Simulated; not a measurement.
# Ag3Sm3Ge3, BLYP: a self-consistent calculation at fixed positions

Program: an electronic-structure code (development build), plane waves with its own PAW datasets. The cell is a known structure type with other elements put in, at an estimated volume. It was generated, and needn't be a real material.

## Input

Lengths are in Å, energies in eV and positions fractional. Keys for the starting density, mixing and convergence are left out.

```yaml
crystal:
  lattice:
    - [3.59596299, 6.22838719, 0.0]
    - [-3.59596299, 6.22838719, 0.0]
    - [0.0, 0.0, 4.24862622]
  atoms:
    - { symbol: Ag, position: [0.0, 0.0, 0.0] }
    - { symbol: Ag, position: [0.3333, 0.3334, 0.5] }
    - { symbol: Ag, position: [0.6667, 0.6666, 0.5] }
    - { symbol: Sm, position: [0.5856, 0.4144, 0.0], spin: 5.0 }
    - { symbol: Sm, position: [0.4144, 0.0, 0.0], spin: 5.0 }
    - { symbol: Sm, position: [0.0, 0.5856, 0.0], spin: 5.0 }
    - { symbol: Ge, position: [0.2428, 0.7572, 0.5] }
    - { symbol: Ge, position: [0.7572, 0.0, 0.5] }
    - { symbol: Ge, position: [0.0, 0.2428, 0.5] }
kpoints:
  mp_grid: { grid: [3, 3, 4], shift: [0.0, 0.0, 0.5] }
magnetization:
  spin_polarized: true
scf:
  occupations: { method: fermi_dirac }
hamiltonian:
  pseudopotentials: { kind: paw }
  xc: blyp
basis:
  ecutwfc: 420
```

## Result

- Free energy: -60530.6790 eV per cell, -6725.6310 eV per atom (its zero depends on the PAW datasets)
- Energy extrapolated to zero smearing: -60530.3119 eV per cell
- Valence electrons: 147
- k-points at the start of the run: 18 (the crystal's symmetry wasn't imposed)
- Spin: collinear
- Total spin moment of the cell: about 17.4 μB

Electrons near each atom are the smooth valence density's integral over a sphere (radii in Å: Ag 1.40, Sm 1.40, Ge 1.40). The spheres may overlap, only waves up to 11 Å⁻¹ are summed, and the values aren't ionic charges. The spin moments are the program's own, from other spheres that don't overlap.

| Atom | Electrons | Spin moment, μB |
|---|---|---|
| Ag 1 | 18.26 | 0.01 |
| Ag 2 | 18.25 | 0.02 |
| Ag 3 | 18.25 | 0.02 |
| Sm 4 | 13.82 | 5.59 |
| Sm 5 | 13.82 | 5.59 |
| Sm 6 | 13.82 | 5.59 |
| Ge 7 | 12.94 | -0.02 |
| Ge 8 | 12.94 | -0.02 |
| Ge 9 | 12.94 | -0.02 |

Long-wave Fourier components of the smooth valence density, as its integral over the cell times exp(-iG·r), in electrons:

| h k l | d, Å | Re | Im |
|---|---|---|---|
| 0 1 0 | 6.228 | 4.10 | 0.00 |
| 1 0 0 | 6.228 | 4.12 | 0.00 |
| 1 1 0 | 6.228 | 4.12 | 0.00 |
| 0 0 1 | 4.249 | -15.4 | 0.00 |
| 1 -1 0 | 3.596 | 20.1 | 0.94 |
| 1 2 0 | 3.596 | 20.1 | 0.94 |
| 2 1 0 | 3.596 | 20.1 | -0.94 |
| 0 1 1 | 3.510 | 9.34 | 0.00 |
| 0 1 -1 | 3.510 | 9.33 | 0.00 |
| 1 0 1 | 3.510 | 9.32 | 0.00 |
| 1 0 -1 | 3.510 | 9.32 | 0.00 |
| 1 1 1 | 3.510 | 9.32 | 0.00 |
| 1 1 -1 | 3.510 | 9.32 | 0.00 |
| 0 2 0 | 3.114 | 7.73 | 0.00 |

This state isn't known to be the ground state. An open f shell has many self-consistent states, and a run often ends in a higher one.
